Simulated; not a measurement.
# Ni3Sb, HSE06: a self-consistent calculation at fixed positions

Program: an electronic-structure code (development build), plane waves with its own PAW datasets. The cell is a known structure type with other elements put in, then strained and with its atoms displaced. It was generated, and needn't be a real material.

## Input

Lengths are in Å, energies in eV and positions fractional. Keys for the starting density, mixing and convergence are left out.

```yaml
crystal:
  lattice:
    - [0.072284, 3.099253, 3.088064]
    - [3.165827, 0.077581, 3.082766]
    - [3.150868, 3.078997, 0.09254]
  atoms:
    - { symbol: Ni, position: [0.516315, 0.49258, 0.607082] }
    - { symbol: Sb, position: [0.8812, 0.045917, 0.023721] }
    - { symbol: Ni, position: [0.147446, 0.207013, 0.367512] }
    - { symbol: Ni, position: [0.789037, 0.822472, 0.687265] }
kpoints:
  mp_grid: { grid: [3, 3, 3], shift: [0, 0, 0] }
magnetization:
  spin_polarized: false
scf:
  occupations: { method: fermi_dirac }
hamiltonian:
  pseudopotentials: { kind: paw }
  xc: hse06
basis:
  ecutwfc: 420
```

## Result

The hybrid ran on the mesh above. Its free energy and density were then corrected to a 5×5×5 mesh, by adding the change that a PBE run showed between the two meshes.

- Free energy: -24000.7274 eV per cell, -6000.1819 eV per atom (its zero depends on the PAW datasets)
- Valence electrons: 69
- k-points at the start of the run: 14
- Spin: not polarised

Electrons near each atom are the smooth valence density's integral over a sphere (radii in Å: Ni 1.38, Sb 1.40). The spheres may overlap, only waves up to 11 Å⁻¹ are summed, and the values aren't ionic charges.

| Atom | Electrons |
|---|---|
| Ni 1 | 17.85 |
| Sb 2 | 13.37 |
| Ni 3 | 17.99 |
| Ni 4 | 17.95 |

Long-wave Fourier components of the smooth valence density, as its integral over the cell times exp(-iG·r), in electrons:

| h k l | d, Å | Re | Im |
|---|---|---|---|
| 1 1 1 | 3.638 | -8.43 | 13.5 |
| 1 0 0 | 3.527 | 5.13 | 10.8 |
| 0 1 0 | 3.517 | 5.31 | -4.51 |
| 0 0 1 | 3.494 | -17.2 | 10.4 |
| 0 1 1 | 3.121 | -6.81 | -4.90 |
| 1 0 1 | 3.049 | -10.2 | -5.41 |
| 1 1 0 | 3.037 | 2.89 | 1.16 |
| 1 2 1 | 2.208 | 33.9 | -9.99 |
| 1 1 2 | 2.201 | 29.1 | -15.2 |
| 2 1 1 | 2.187 | 28.1 | -0.41 |
| 1 -1 0 | 2.162 | 35.8 | 10.3 |
| 1 0 -1 | 2.147 | 24.3 | 15.2 |
| 0 1 -1 | 2.118 | 27.5 | 7.47 |
| 1 2 2 | 1.903 | 4.01 | 8.92 |

This state isn't known to be the ground state.
